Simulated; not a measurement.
# Cd4H8, a composed functional: a self-consistent calculation at fixed positions

Program: an electronic-structure code (development build), plane waves with its own PAW datasets. The cell is a known structure type with other elements put in, at an estimated volume. It was generated, and needn't be a real material.

## Input

Lengths are in Å, energies in eV and positions fractional. Keys for the starting density, mixing and convergence are left out.

```yaml
crystal:
  lattice:
    - [6.821657, 0.0, 0.0]
    - [0.0, 5.92192, 0.0]
    - [0.0, 0.0, 3.591885]
  atoms:
    - { symbol: Cd, position: [0.01, 0.24, 0.25] }
    - { symbol: Cd, position: [0.99, 0.76, 0.75] }
    - { symbol: Cd, position: [0.51, 0.26, 0.75] }
    - { symbol: Cd, position: [0.49, 0.74, 0.25] }
    - { symbol: H, position: [0.43, 0.24, 0.25] }
    - { symbol: H, position: [0.57, 0.76, 0.75] }
    - { symbol: H, position: [0.93, 0.26, 0.75] }
    - { symbol: H, position: [0.07, 0.74, 0.25] }
    - { symbol: H, position: [0.742, 0.004, 0.25] }
    - { symbol: H, position: [0.258, 0.996, 0.75] }
    - { symbol: H, position: [0.242, 0.496, 0.75] }
    - { symbol: H, position: [0.758, 0.504, 0.25] }
kpoints:
  mp_grid: { grid: [3, 3, 5], shift: [0.0, 0.0, 0.5] }
magnetization:
  spin_polarized: false
scf:
  occupations: { method: cold, width: 0.0189 }
  lower_state_search: "off"
hamiltonian:
  pseudopotentials: { kind: paw }
  xc: { exchange: r2scan, correlation: pbesol }
basis:
  ecutwfc: 500
```

## Result

- Free energy: -33229.5864 eV per cell, -2769.1322 eV per atom (its zero depends on the PAW datasets)
- Energy extrapolated to zero smearing: -33229.5865 eV per cell
- Valence electrons: 88
- k-points at the start of the run: 12
- Spin: not polarised

Electrons near each atom are the smooth valence density's integral over a sphere (radii in Å: Cd 1.40, H 0.66). The spheres may overlap, only waves up to 11 Å⁻¹ are summed, and the values aren't ionic charges.

| Atom | Electrons |
|---|---|
| Cd 1 | 18.58 |
| Cd 2 | 18.58 |
| Cd 3 | 18.58 |
| Cd 4 | 18.58 |
| H 5 | 0.66 |
| H 6 | 0.66 |
| H 7 | 0.66 |
| H 8 | 0.66 |
| H 9 | 0.59 |
| H 10 | 0.59 |
| H 11 | 0.59 |
| H 12 | 0.59 |

Long-wave Fourier components of the smooth valence density, as the integral over the cell of the density times exp(-iG·r), in electrons:

| h k l | d, Å | Re | Im |
|---|---|---|---|
| 1 1 0 | 4.472 | 3.73 | 0.00 |
| 1 -1 0 | 4.472 | 3.73 | 0.00 |
| 2 0 0 | 3.411 | 56.3 | 0.00 |
| 1 0 1 | 3.178 | -1.43 | 0.00 |
| 1 0 -1 | 3.178 | 1.43 | 0.00 |
| 0 2 0 | 2.961 | -52.8 | 0.00 |
| 2 1 0 | 2.956 | -4.27 | 0.00 |
| 2 -1 0 | 2.956 | 4.27 | 0.00 |
| 1 1 1 | 2.800 | -48.4 | 0.00 |
| 1 1 -1 | 2.800 | 48.4 | 0.00 |
| 1 -1 1 | 2.800 | 48.4 | 0.00 |
| 1 -1 -1 | 2.800 | -48.4 | 0.00 |
| 1 2 0 | 2.716 | -0.38 | 0.00 |
| 1 -2 0 | 2.716 | 0.38 | 0.00 |

This state isn't known to be the ground state.
